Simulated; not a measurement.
# ThBa2Cu2S5, PBE: a self-consistent calculation at fixed positions

Program: an electronic-structure code (development build), plane waves with its own PAW datasets. The cell is strained, with displaced atoms. It was generated, and needn't be a real material.

## Input

Lengths are in Å, energies in eV and positions fractional. Keys for the starting density, mixing and convergence are left out.

```yaml
crystal:
  lattice:
    - [0.009864, 4.197132, -0.039371]
    - [6.814768, -2.082316, 0.007626]
    - [-2.691497, 2.172608, -8.512221]
  atoms:
    - { symbol: Th, position: [0.013684, 0.990703, 0.996669] }
    - { symbol: Ba, position: [0.217448, 0.666826, 0.310148] }
    - { symbol: Ba, position: [0.826676, 0.331462, 0.695139] }
    - { symbol: Cu, position: [0.534689, 0.777631, 0.688123] }
    - { symbol: Cu, position: [0.425644, 0.196556, 0.314078] }
    - { symbol: S, position: [0.159499, 0.993115, 0.649768] }
    - { symbol: S, position: [0.808107, 0.051397, 0.332445] }
    - { symbol: S, position: [0.413972, 0.687924, 0.955662] }
    - { symbol: S, position: [0.632495, 0.320721, 0.07719] }
    - { symbol: S, position: [0.493772, 0.48432, 0.48421] }
kpoints:
  mp_grid: { grid: [5, 3, 2], shift: [0.0, 0.5, 0.0] }
magnetization:
  spin_polarized: false
scf:
  occupations: { method: fermi_dirac }
  lower_state_search: "off"
hamiltonian:
  pseudopotentials: { kind: paw }
  xc: pbe
basis:
  ecutwfc: 420
```

## Result

- Free energy: -42907.6165 eV per cell, -4290.7617 eV per atom (its zero depends on the PAW datasets)
- Energy extrapolated to zero smearing: -42907.6124 eV per cell
- Valence electrons: 100
- k-points at the start of the run: 16
- Spin: not polarised

Electrons near each atom are the smooth valence density's integral over a sphere (radii in Å: Th 1.40, Ba 1.40, Cu 1.40, S 1.32). The spheres may overlap, only waves up to 11 Å⁻¹ are summed, and the values aren't ionic charges.

| Atom | Electrons |
|---|---|
| Th 1 | 8.41 |
| Ba 2 | 7.38 |
| Ba 3 | 7.38 |
| Cu 4 | 18.39 |
| Cu 5 | 18.90 |
| S 6 | 5.29 |
| S 7 | 5.42 |
| S 8 | 5.32 |
| S 9 | 5.31 |
| S 10 | 5.60 |

Long-wave Fourier components of the smooth valence density, as the integral over the cell of the density times exp(-iG·r), in electrons:

| h k l | d, Å | Re | Im |
|---|---|---|---|
| 0 0 1 | 8.496 | -11.3 | -1.54 |
| 0 1 0 | 6.503 | 11.1 | -0.61 |
| 0 1 -1 | 6.131 | 28.3 | 3.27 |
| 0 1 1 | 4.546 | -22.0 | 0.06 |
| 0 0 2 | 4.248 | -18.5 | 0.03 |
| 0 1 -2 | 4.179 | -17.4 | -0.15 |
| 1 -1 1 | 3.975 | -23.2 | -0.34 |
| 1 0 0 | 3.966 | -27.2 | -3.66 |
| 1 0 1 | 3.835 | 1.48 | 3.40 |
| 1 -1 0 | 3.785 | 2.52 | 1.27 |
| 1 -1 2 | 3.441 | 21.8 | -0.88 |
| 0 2 -1 | 3.397 | 26.4 | 4.65 |
| 1 0 -1 | 3.392 | 22.1 | 1.27 |
| 0 2 0 | 3.252 | -21.1 | -4.49 |

This state isn't known to be the ground state.
